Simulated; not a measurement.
# CSH2, B3LYP: a self-consistent calculation at fixed positions

Program: an electronic-structure code (development build), plane waves with its own PAW datasets. The system is an isolated atom, molecule or cluster in a periodic box.

## Input

Lengths are in Å, energies in eV and positions fractional. Keys for the starting density, mixing and convergence are left out.

```yaml
crystal:
  lattice:
    - [12.811361, 0.0, 0.0]
    - [0.0, 11.518264, 0.0]
    - [0.0, 0.0, 12.436533]
  atoms:
    - { symbol: C, position: [0.510249999, 0.499084386, 0.505895037] }
    - { symbol: S, position: [0.413824376, 0.513220802, 0.426296746] }
    - { symbol: H, position: [0.498754742, 0.460282337, 0.573703254] }
    - { symbol: H, position: [0.586175624, 0.539717663, 0.509489421] }
kpoints:
  mp_grid: { grid: [1, 1, 1], shift: [0, 0, 0] }
magnetization:
  spin_polarized: false
scf:
  occupations: { method: gaussian, width: 0.0387 }
hamiltonian:
  pseudopotentials: { kind: paw }
  xc: b3lyp
basis:
  ecutwfc: 420
```

## Result

- Free energy: -1189.9228 eV per cell, -297.4807 eV per atom (its zero depends on the PAW datasets)
- Valence electrons: 12
- k-points at the start of the run: 1
- Spin: not polarised

Electrons near each atom are the smooth valence density's integral over a sphere (radii in Å: C 1.06, S 1.32, H 0.66). The spheres may overlap, only waves up to 11 Å⁻¹ are summed, and the values aren't ionic charges.

| Atom | Electrons |
|---|---|
| C 1 | 4.51 |
| S 2 | 5.63 |
| H 3 | 1.06 |
| H 4 | 0.89 |

Long-wave Fourier components of the smooth valence density, as its integral over the cell times exp(-iG·r), in electrons:

| h k l | d, Å | Re | Im |
|---|---|---|---|
| 1 0 0 | 12.811 | -10.6 | -2.31 |
| 0 0 1 | 12.437 | -10.8 | -2.02 |
| 0 1 0 | 11.518 | -11.4 | 0.46 |
| 1 0 1 | 8.924 | 8.26 | 3.47 |
| 1 0 -1 | 8.924 | 10.8 | 0.31 |
| 1 1 0 | 8.565 | 10.1 | 1.80 |
| 1 -1 0 | 8.565 | 9.91 | 2.52 |
| 0 1 1 | 8.451 | 10.5 | 1.49 |
| 0 1 -1 | 8.451 | 9.91 | -2.26 |
| 1 1 1 | 7.054 | -8.19 | -3.03 |
| 1 1 -1 | 7.054 | -10.0 | 0.12 |
| 1 -1 1 | 7.054 | -7.50 | -3.43 |
| 1 -1 -1 | 7.054 | -10.5 | -0.71 |
| 2 0 0 | 6.406 | 7.15 | 3.28 |

This state isn't known to be the ground state.
